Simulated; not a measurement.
# Be2K2F8Pb, PBE: a self-consistent calculation at fixed positions

Program: an electronic-structure code (development build), plane waves with its own PAW datasets. The cell is strained, with displaced atoms. It was generated, and needn't be a real material.

## Input

Lengths are in Å, energies in eV and positions fractional. Keys for the starting density, mixing and convergence are left out.

```yaml
crystal:
  lattice:
    - [5.385334, 0.009518, -0.00204]
    - [-2.684424, 4.660143, -0.015214]
    - [-2.692475, 1.526723, 6.748741]
  atoms:
    - { symbol: Be, position: [0.397363, 0.583456, 0.231289] }
    - { symbol: Be, position: [0.601102, 0.394967, 0.787491] }
    - { symbol: K, position: [0.212671, 0.780649, 0.626676] }
    - { symbol: K, position: [0.785629, 0.197779, 0.363269] }
    - { symbol: F, position: [0.323652, 0.676205, 0.981763] }
    - { symbol: F, position: [0.68132, 0.346715, 0.011311] }
    - { symbol: Pb, position: [0.992016, 0.00246, 0.998679] }
    - { symbol: F, position: [0.283493, 0.70877, 0.282155] }
    - { symbol: F, position: [0.297093, 0.268303, 0.296996] }
    - { symbol: F, position: [0.747874, 0.724867, 0.277266] }
    - { symbol: F, position: [0.714133, 0.285445, 0.695462] }
    - { symbol: F, position: [0.252888, 0.274879, 0.697748] }
    - { symbol: F, position: [0.721392, 0.738869, 0.710361] }
kpoints:
  mp_grid: { grid: [4, 4, 3], shift: [0.0, 0.5, 0.0] }
magnetization:
  spin_polarized: false
scf:
  occupations: { method: gaussian, width: 0.1244 }
  lower_state_search: "off"
hamiltonian:
  pseudopotentials: { kind: paw }
  xc: pbe
basis:
  ecutwfc: 420
```

## Result

- Free energy: -21649.4937 eV per cell, -1665.3457 eV per atom (its zero depends on the PAW datasets)
- Energy extrapolated to zero smearing: -21649.4937 eV per cell
- Valence electrons: 92
- k-points at the start of the run: 24
- Spin: not polarised

Electrons near each atom are the smooth valence density's integral over a sphere (radii in Å: Be 1.31, K 1.40, F 0.96, Pb 1.40). The spheres may overlap, only waves up to 11 Å⁻¹ are summed, and the values aren't ionic charges.

| Atom | Electrons |
|---|---|
| Be 1 | 7.33 |
| Be 2 | 6.22 |
| K 3 | 7.89 |
| K 4 | 7.89 |
| F 5 | 6.73 |
| F 6 | 6.77 |
| Pb 7 | 11.67 |
| F 8 | 6.86 |
| F 9 | 6.80 |
| F 10 | 6.76 |
| F 11 | 6.79 |
| F 12 | 6.75 |
| F 13 | 6.76 |

Long-wave Fourier components of the smooth valence density, as its integral over the cell times exp(-iG·r), in electrons:

| h k l | d, Å | Re | Im |
|---|---|---|---|
| 0 0 1 | 6.753 | 4.73 | -0.35 |
| 0 1 0 | 4.553 | -0.92 | 0.43 |
| 1 0 0 | 4.548 | -0.02 | 0.70 |
| 1 -1 -1 | 4.536 | 0.20 | 0.40 |
| 1 0 -1 | 4.249 | 5.72 | 0.71 |
| 1 -1 0 | 4.236 | 5.55 | 0.59 |
| 0 1 1 | 4.226 | 4.86 | 1.84 |
| 0 1 -1 | 3.443 | -0.90 | 1.76 |
| 1 0 1 | 3.427 | 0.53 | 1.64 |
| 1 -1 -2 | 3.423 | -1.13 | -0.59 |
| 0 0 2 | 3.377 | -12.4 | -1.84 |
| 1 0 -2 | 3.067 | 10.3 | -0.18 |
| 1 -1 1 | 3.061 | 9.96 | 0.00 |
| 0 1 2 | 3.049 | 10.4 | -0.15 |

This state isn't known to be the ground state.
